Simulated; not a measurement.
# INC7H4, a composed functional: a self-consistent calculation at fixed positions

Program: an electronic-structure code (development build), plane waves with its own PAW datasets. The cell is a known structure type with other elements put in, then strained and with its atoms displaced. It was generated, and needn't be a real material.

## Input

Lengths are in Å, energies in eV and positions fractional. Keys for the starting density, mixing and convergence are left out.

```yaml
crystal:
  lattice:
    - [4.825051, 4.323997, -0.024298]
    - [4.958518, -4.472616, -0.046961]
    - [0.052771, -0.011281, -4.287246]
  atoms:
    - { symbol: I, position: [0.100448, 0.112311, 0.999504] }
    - { symbol: "N", position: [0.766275, 0.779204, 0.805965] }
    - { symbol: C, position: [0.281588, 0.266825, 0.219321] }
    - { symbol: C, position: [0.486477, 0.184517, 0.285232] }
    - { symbol: C, position: [0.194123, 0.468363, 0.272946] }
    - { symbol: H, position: [0.52444, 0.037394, 0.226078] }
    - { symbol: H, position: [0.035043, 0.534279, 0.210728] }
    - { symbol: C, position: [0.610117, 0.317627, 0.461794] }
    - { symbol: C, position: [0.320686, 0.613249, 0.448005] }
    - { symbol: H, position: [0.763807, 0.256609, 0.511185] }
    - { symbol: H, position: [0.26828, 0.763889, 0.529375] }
    - { symbol: C, position: [0.527529, 0.540772, 0.528821] }
    - { symbol: C, position: [0.66777, 0.679885, 0.697647] }
kpoints:
  mp_grid: { grid: [3, 3, 4], shift: [0.0, 0.0, 0.5] }
magnetization:
  spin_polarized: false
scf:
  occupations: { method: fermi_dirac }
  lower_state_search: "off"
hamiltonian:
  pseudopotentials: { kind: paw }
  xc: { exchange: { rpw86: 0.82, rpbe: 0.18 }, correlation: pbe }
basis:
  ecutwfc: 420
```

## Result

- Free energy: -9785.0736 eV per cell, -752.6980 eV per atom (its zero depends on the PAW datasets)
- Energy extrapolated to zero smearing: -9785.0736 eV per cell
- Valence electrons: 54
- k-points at the start of the run: 18
- Spin: not polarised

Electrons near each atom are the smooth valence density's integral over a sphere (radii in Å: I 1.40, N 1.02, C 1.06, H 0.66). The spheres may overlap, only waves up to 11 Å⁻¹ are summed, and the values aren't ionic charges.

| Atom | Electrons |
|---|---|
| I 1 | 15.33 |
| N 2 | 5.47 |
| C 3 | 4.60 |
| C 4 | 4.58 |
| C 5 | 4.38 |
| H 6 | 0.95 |
| H 7 | 0.84 |
| C 8 | 4.30 |
| C 9 | 4.39 |
| H 10 | 0.91 |
| H 11 | 0.87 |
| C 12 | 4.33 |
| C 13 | 5.07 |

Long-wave Fourier components of the smooth valence density, as its integral over the cell times exp(-iG·r), in electrons:

| h k l | d, Å | Re | Im |
|---|---|---|---|
| 0 1 0 | 6.639 | 0.82 | -9.52 |
| 1 0 0 | 6.442 | 0.10 | -8.61 |
| 1 1 0 | 4.889 | -0.20 | -6.15 |
| 1 -1 0 | 4.397 | 20.0 | 1.63 |
| 0 0 1 | 4.287 | 2.89 | -4.65 |
| 0 1 1 | 3.629 | 3.44 | -4.85 |
| 1 0 1 | 3.584 | 4.61 | -4.33 |
| 0 1 -1 | 3.574 | 26.4 | -8.60 |
| 1 0 -1 | 3.554 | 27.2 | -7.90 |
| 0 2 0 | 3.320 | -4.41 | -14.0 |
| 1 1 1 | 3.255 | 0.97 | -10.3 |
| 2 0 0 | 3.221 | -2.14 | -13.3 |
| 1 1 -1 | 3.193 | -13.3 | -11.3 |
| 1 2 0 | 3.087 | -4.03 | -10.6 |

This state isn't known to be the ground state.
